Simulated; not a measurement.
# Ni2Br4, LDA +U with spin-orbit coupling: a self-consistent calculation at fixed positions

Program: an electronic-structure code (development build), plane waves with its own PAW datasets. The cell is strained, with displaced atoms. It was generated, and needn't be a real material.

## Input

Lengths are in Å, energies in eV and positions fractional. Keys for the starting density, mixing and convergence are left out.

```yaml
crystal:
  lattice:
    - [5.675482, 3.332388, -0.197253]
    - [-1.868444, 3.291888, 0.028756]
    - [-2.065694, 1.037937, 6.263674]
  atoms:
    - { symbol: Ni, position: [0.979293, 0.034625, 0.982304], spin: 2, spin_axis: [0.09984, -0.95016, 0.29533] }
    - { symbol: Ni, position: [0.490724, 0.487373, 0.020286], spin: 2, spin_axis: [0.09984, -0.95016, 0.29533] }
    - { symbol: Br, position: [0.135743, 0.555979, 0.765249] }
    - { symbol: Br, position: [0.597989, 0.147591, 0.764674] }
    - { symbol: Br, position: [0.410999, 0.867549, 0.255311] }
    - { symbol: Br, position: [0.847858, 0.397928, 0.213526] }
kpoints:
  mp_grid: { grid: [3, 5, 3], shift: [0.0, 0.0, 0.5] }
magnetization:
  noncollinear: true
  spin_orbit: true
scf:
  occupations: { method: fermi_dirac, width: 0.0156 }
hamiltonian:
  pseudopotentials: { kind: paw_fr }
  xc: lda
  hubbard:
    projectors: all-electron-ortho-atomic
    sites: [{ species: Ni, l: d, u_eff: 1.92 }]
basis:
  ecutwfc: 420
```

## Result

- Free energy: -22323.7651 eV per cell, -3720.6275 eV per atom (its zero depends on the PAW datasets)
- Energy extrapolated to zero smearing: -22323.7651 eV per cell
- Valence electrons: 64
- k-points at the start of the run: 45
- Spin: spinor wavefunctions
- Total spin moment of the cell: about (2.7, -0.2, 2.9) μB

Electrons near each atom are the smooth valence density's integral over a sphere (radii in Å: Ni 1.38, Br 1.40). The spheres may overlap, only waves up to 11 Å⁻¹ are summed, and the values aren't ionic charges. The spin moments are the program's own, under a smooth weight round each atom that overlaps its neighbours', so an atom can show some of a neighbour's spin and they needn't add up to the total.

| Atom | Electrons | Spin moment (x, y, z), μB |
|---|---|---|
| Ni 1 | 17.06 | 0.95, -0.05, 0.99 |
| Ni 2 | 17.32 | 0.89, -0.08, 1.02 |
| Br 3 | 6.04 | 0.12, -0.01, 0.13 |
| Br 4 | 6.02 | 0.15, -0.01, 0.16 |
| Br 5 | 6.03 | 0.14, -0.01, 0.15 |
| Br 6 | 6.06 | 0.14, -0.01, 0.14 |

Eigenvalues of the Hubbard occupation matrices (spin and orbital together):

- Ni 1 3d: 0.30 0.32 0.99 0.99 0.99 0.99 1.00 1.00 1.00 1.00
- Ni 2 3d: 0.31 0.34 0.98 0.98 0.99 0.99 0.99 0.99 1.00 1.00

Long-wave Fourier components of the smooth valence density, as the integral over the cell of the density times exp(-iG·r), in electrons:

| h k l | d, Å | Re | Im |
|---|---|---|---|
| 1 0 0 | 6.406 | -2.62 | 1.83 |
| 0 0 1 | 6.207 | 35.1 | -0.16 |
| 1 0 -1 | 5.082 | -1.23 | -2.38 |
| 1 0 1 | 4.019 | 2.00 | 5.99 |
| 0 1 1 | 3.636 | 1.32 | -2.52 |
| 0 1 0 | 3.604 | -2.07 | -5.48 |
| 1 1 0 | 3.260 | 26.0 | 0.52 |
| 1 -1 -1 | 3.233 | 26.9 | 4.33 |
| 2 0 0 | 3.203 | 28.1 | 4.88 |
| 2 0 -1 | 3.159 | 15.2 | 5.15 |
| 0 0 2 | 3.104 | 15.1 | -0.44 |
| 1 1 1 | 3.096 | 15.7 | -0.28 |
| 1 0 -2 | 3.086 | 0.72 | -4.58 |
| 1 -1 0 | 3.034 | 15.5 | 4.75 |

This state isn't known to be the ground state.
